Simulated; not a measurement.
# Ag2Al2O4, PBE with spin-orbit coupling: a self-consistent calculation at fixed positions

Program: an electronic-structure code (development build), plane waves with its own PAW datasets. The cell is a known structure type with other elements put in, at an estimated volume. It was generated, and needn't be a real material.

## Input

Lengths are in Å, energies in eV and positions fractional. Keys for the starting density, mixing and convergence are left out.

```yaml
crystal:
  lattice:
    - [1.490612, 2.581816, 0.0]
    - [-1.490612, 2.581816, 0.0]
    - [0.0, 0.0, 11.779906]
  atoms:
    - { symbol: Ag, position: [0.33333, 0.33334, 0.25] }
    - { symbol: Ag, position: [0.66666, 0.66667, 0.75] }
    - { symbol: Al, position: [0.0, 0.0, 0.0] }
    - { symbol: Al, position: [0.0, 0.0, 0.5] }
    - { symbol: O, position: [0.33333, 0.33334, 0.0859] }
    - { symbol: O, position: [0.66666, 0.66667, 0.5859] }
    - { symbol: O, position: [0.33333, 0.33334, 0.4141] }
    - { symbol: O, position: [0.66667, 0.66667, 0.9141] }
kpoints:
  mp_grid: { grid: [7, 7, 2], shift: [0.0, 0.0, 0.5] }
magnetization:
  noncollinear: true
  spin_orbit: true
scf:
  occupations: { method: fermi_dirac }
hamiltonian:
  pseudopotentials: { kind: paw_fr }
  xc: pbe
basis:
  ecutwfc: 420
```

## Result

- Free energy: -18535.1106 eV per cell, -2316.8888 eV per atom (its zero depends on the PAW datasets)
- Energy extrapolated to zero smearing: -18535.1106 eV per cell
- Valence electrons: 68
- k-points at the start of the run: 8
- Spin: spinor wavefunctions, with every site's spin moment under 0.01 μB

Electrons near each atom are the smooth valence density's integral over a sphere (radii in Å: Ag 1.40, Al 1.40, O 0.95). The spheres may overlap, only waves up to 11 Å⁻¹ are summed, and the values aren't ionic charges.

| Atom | Electrons |
|---|---|
| Ag 1 | 18.52 |
| Ag 2 | 18.52 |
| Al 3 | 3.05 |
| Al 4 | 3.05 |
| O 5 | 5.82 |
| O 6 | 5.82 |
| O 7 | 5.82 |
| O 8 | 5.82 |

Long-wave Fourier components of the smooth valence density, as the integral over the cell of the density times exp(-iG·r), in electrons:

| h k l | d, Å | Re | Im |
|---|---|---|---|
| 0 0 2 | 5.890 | -19.5 | 0.00 |
| 0 0 4 | 2.945 | 16.2 | 0.00 |
| 1 1 0 | 2.582 | -18.9 | 0.00 |
| 0 1 0 | 2.582 | -18.9 | 0.00 |
| 1 0 0 | 2.582 | -18.9 | 0.00 |
| 1 1 1 | 2.522 | 25.8 | 0.00 |
| 1 1 -1 | 2.522 | -25.8 | 0.00 |
| 0 1 1 | 2.522 | -25.8 | 0.00 |
| 0 1 -1 | 2.522 | 25.8 | 0.00 |
| 1 0 1 | 2.522 | -25.8 | 0.00 |
| 1 0 -1 | 2.522 | 25.8 | 0.00 |
| 0 1 2 | 2.365 | 6.79 | 0.00 |
| 0 1 -2 | 2.365 | 6.79 | 0.00 |
| 1 0 2 | 2.365 | 6.79 | 0.00 |

This state isn't known to be the ground state.
